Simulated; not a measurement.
# InH, LDA: a self-consistent calculation at fixed positions

Program: an electronic-structure code (development build), plane waves with its own PAW datasets. The cell is a known structure type with other elements put in, at an estimated volume. It was generated, and needn't be a real material.

## Input

Lengths are in Å, energies in eV and positions fractional. Keys for the starting density, mixing and convergence are left out.

```yaml
crystal:
  lattice:
    - [3.051089, 0.0, 0.0]
    - [-1.525545, 2.642327, 0.0]
    - [-1.525545, 0.880776, 3.749227]
  atoms:
    - { symbol: In, position: [0.5, 0.5, 0.5] }
    - { symbol: H, position: [0.0, 0.0, 0.0] }
kpoints:
  mp_grid: { grid: [7, 7, 5], shift: [0.5, 0.5, 0.0] }
magnetization:
  spin_polarized: false
scf:
  occupations: { method: fermi_dirac }
  lower_state_search: "off"
hamiltonian:
  pseudopotentials: { kind: paw }
  xc: lda
basis:
  ecutwfc: 420
```

## Result

- Free energy: -5471.6856 eV per cell, -2735.8428 eV per atom (its zero depends on the PAW datasets)
- Energy extrapolated to zero smearing: -5471.6748 eV per cell
- Valence electrons: 14
- k-points at the start of the run: 72
- Spin: not polarised

Electrons near each atom are the smooth valence density's integral over a sphere (radii in Å: In 1.40, H 0.66). The spheres may overlap, only waves up to 11 Å⁻¹ are summed, and the values aren't ionic charges.

| Atom | Electrons |
|---|---|
| In 1 | 11.44 |
| H 2 | 0.52 |

Long-wave Fourier components of the smooth valence density, as its integral over the cell times exp(-iG·r), in electrons:

| h k l | d, Å | Re | Im |
|---|---|---|---|
| 0 0 1 | 3.749 | -8.14 | 0.00 |
| 0 1 0 | 2.572 | -5.90 | 0.00 |
| 1 0 0 | 2.572 | -5.90 | 0.00 |
| 1 -1 -1 | 2.572 | -5.91 | 0.00 |
| 0 1 1 | 2.392 | 6.49 | 0.00 |
| 1 0 -1 | 2.392 | 6.49 | 0.00 |
| 1 -1 0 | 2.392 | 6.49 | 0.00 |
| 0 1 -1 | 1.926 | 4.81 | 0.00 |
| 1 0 1 | 1.926 | 4.81 | 0.00 |
| 1 -1 -2 | 1.926 | 4.81 | 0.00 |
| 0 0 2 | 1.875 | 4.64 | 0.00 |
| 0 1 2 | 1.713 | -3.44 | 0.00 |
| 1 0 -2 | 1.713 | -3.44 | 0.00 |
| 1 -1 1 | 1.713 | -3.44 | 0.00 |

This state isn't known to be the ground state.
